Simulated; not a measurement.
# CrCaF6, r2SCAN: a self-consistent calculation at fixed positions

Program: an electronic-structure code (development build), plane waves with its own PAW datasets. The cell matches entry 1525280 of the Crystallography Open Database, at 0.984 times its volume per atom.

## Input

Lengths are in Å, energies in eV and positions fractional. Keys for the starting density, mixing and convergence are left out.

```yaml
crystal:
  lattice:
    - [2.65329223, 1.53187847, 4.69166309]
    - [-2.65329223, 1.53187847, 4.69166309]
    - [0.0, -3.06375693, 4.69166309]
  atoms:
    - { symbol: Cr, position: [0.0, 0.0, 0.0] }
    - { symbol: Ca, position: [0.5, 0.5, 0.5] }
    - { symbol: F, position: [0.22, 0.63, 0.925] }
    - { symbol: F, position: [0.925, 0.22, 0.63] }
    - { symbol: F, position: [0.63, 0.925, 0.22] }
    - { symbol: F, position: [0.78, 0.37, 0.075] }
    - { symbol: F, position: [0.075, 0.78, 0.37] }
    - { symbol: F, position: [0.37, 0.075, 0.78] }
kpoints:
  mp_grid: { grid: [4, 4, 4], shift: [0.5, 0.5, 0.5] }
magnetization:
  spin_polarized: true
scf:
  occupations: { method: fermi_dirac }
hamiltonian:
  pseudopotentials: { kind: paw }
  xc: r2scan
basis:
  ecutwfc: 500
```

## Result

- Free energy: -10071.8239 eV per cell, -1258.9780 eV per atom (its zero depends on the PAW datasets)
- Energy extrapolated to zero smearing: -10071.8147 eV per cell
- Valence electrons: 66
- k-points at the start of the run: 12
- Spin: collinear
- Total spin moment of the cell: about 2.0 μB

Electrons near each atom are the smooth valence density's integral over a sphere (radii in Å: Cr 1.40, Ca 1.40, F 0.96). The spheres may overlap, only waves up to 11 Å⁻¹ are summed, and the values aren't ionic charges. The spin moments are the program's own, from other spheres that don't overlap.

| Atom | Electrons | Spin moment, μB |
|---|---|---|
| Cr 1 | 14.33 | 1.70 |
| Ca 2 | 8.48 | 0.00 |
| F 3 | 6.72 | 0.00 |
| F 4 | 6.72 | 0.00 |
| F 5 | 6.72 | 0.00 |
| F 6 | 6.72 | 0.00 |
| F 7 | 6.72 | 0.00 |
| F 8 | 6.72 | 0.00 |

Long-wave Fourier components of the smooth valence density, as its integral over the cell times exp(-iG·r), in electrons:

| h k l | d, Å | Re | Im |
|---|---|---|---|
| 1 1 1 | 4.692 | 9.86 | 0.00 |
| 0 0 1 | 4.369 | 8.73 | 0.00 |
| 1 0 0 | 4.369 | 8.73 | 0.00 |
| 0 1 0 | 4.369 | 8.73 | 0.00 |
| 0 1 1 | 3.848 | 20.0 | 0.00 |
| 1 0 1 | 3.848 | 20.0 | 0.00 |
| 1 1 0 | 3.848 | 20.0 | 0.00 |
| 1 1 2 | 2.794 | 12.5 | 0.00 |
| 2 1 1 | 2.794 | 12.5 | 0.00 |
| 1 2 1 | 2.794 | 12.5 | 0.00 |
| 1 0 -1 | 2.653 | -0.92 | 0.00 |
| 0 1 -1 | 2.653 | -0.92 | 0.00 |
| 1 -1 0 | 2.653 | -0.92 | 0.00 |
| 2 1 2 | 2.401 | 0.21 | 0.00 |

This state isn't known to be the ground state.
